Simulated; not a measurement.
# NaBa2ReO6, HSE06: a self-consistent calculation at fixed positions

Program: an electronic-structure code (development build), plane waves with its own PAW datasets. The cell matches entry 1530581 of the Crystallography Open Database, at 1.012 times its volume per atom.

## Input

Lengths are in Å, energies in eV and positions fractional. Keys for the starting density, mixing and convergence are left out.

```yaml
crystal:
  lattice:
    - [0.0, 4.155341, 4.155341]
    - [4.155341, 0.0, 4.155341]
    - [4.155341, 4.155341, 0.0]
  atoms:
    - { symbol: Na, position: [0.5, 0.5, 0.5] }
    - { symbol: Ba, position: [0.25, 0.25, 0.25] }
    - { symbol: Ba, position: [0.75, 0.75, 0.75] }
    - { symbol: Re, position: [0.0, 0.0, 0.0] }
    - { symbol: O, position: [0.776, 0.224, 0.224] }
    - { symbol: O, position: [0.224, 0.776, 0.224] }
    - { symbol: O, position: [0.224, 0.776, 0.776] }
    - { symbol: O, position: [0.776, 0.224, 0.776] }
    - { symbol: O, position: [0.224, 0.224, 0.776] }
    - { symbol: O, position: [0.776, 0.776, 0.224] }
kpoints:
  mp_grid: { grid: [2, 2, 2], shift: [0, 0, 0] }
magnetization:
  spin_polarized: false
scf:
  occupations: { method: fermi_dirac, width: 0.022 }
hamiltonian:
  pseudopotentials: { kind: paw }
  xc: hse06
basis:
  ecutwfc: 420
```

## Result

The hybrid ran on the mesh above. Its free energy and density were then corrected to a 4×4×4 mesh, by adding the change that a PBE run showed between the two meshes.

- Free energy: -27675.5811 eV per cell, -2767.5581 eV per atom (its zero depends on the PAW datasets)
- Valence electrons: 80
- k-points at the start of the run: 3
- Spin: not polarised

Electrons near each atom are the smooth valence density's integral over a sphere (radii in Å: Na 1.40, Ba 1.40, Re 1.40, O 0.95). The spheres may overlap, only waves up to 11 Å⁻¹ are summed, and the values aren't ionic charges.

| Atom | Electrons |
|---|---|
| Na 1 | 8.60 |
| Ba 2 | 7.33 |
| Ba 3 | 7.33 |
| Re 4 | 15.22 |
| O 5 | 5.78 |
| O 6 | 5.78 |
| O 7 | 5.78 |
| O 8 | 5.78 |
| O 9 | 5.78 |
| O 10 | 5.78 |

Long-wave Fourier components of the smooth valence density, as its integral over the cell times exp(-iG·r), in electrons:

| h k l | d, Å | Re | Im |
|---|---|---|---|
| 0 0 1 | 4.798 | 8.72 | 0.00 |
| 0 1 0 | 4.798 | 8.72 | 0.00 |
| 1 0 0 | 4.798 | 8.72 | 0.00 |
| 1 1 1 | 4.798 | 8.72 | 0.00 |
| 0 1 1 | 4.155 | 18.1 | 0.00 |
| 1 0 1 | 4.155 | 18.1 | 0.00 |
| 1 1 0 | 4.155 | 18.1 | 0.00 |
| 0 1 -1 | 2.938 | 12.9 | 0.00 |
| 1 0 -1 | 2.938 | 12.9 | 0.00 |
| 1 1 2 | 2.938 | 12.9 | 0.00 |
| 1 2 1 | 2.938 | 12.9 | 0.00 |
| 1 -1 0 | 2.938 | 12.9 | 0.00 |
| 2 1 1 | 2.938 | 12.9 | 0.00 |
| 0 1 2 | 2.506 | -0.97 | 0.00 |

This state isn't known to be the ground state.
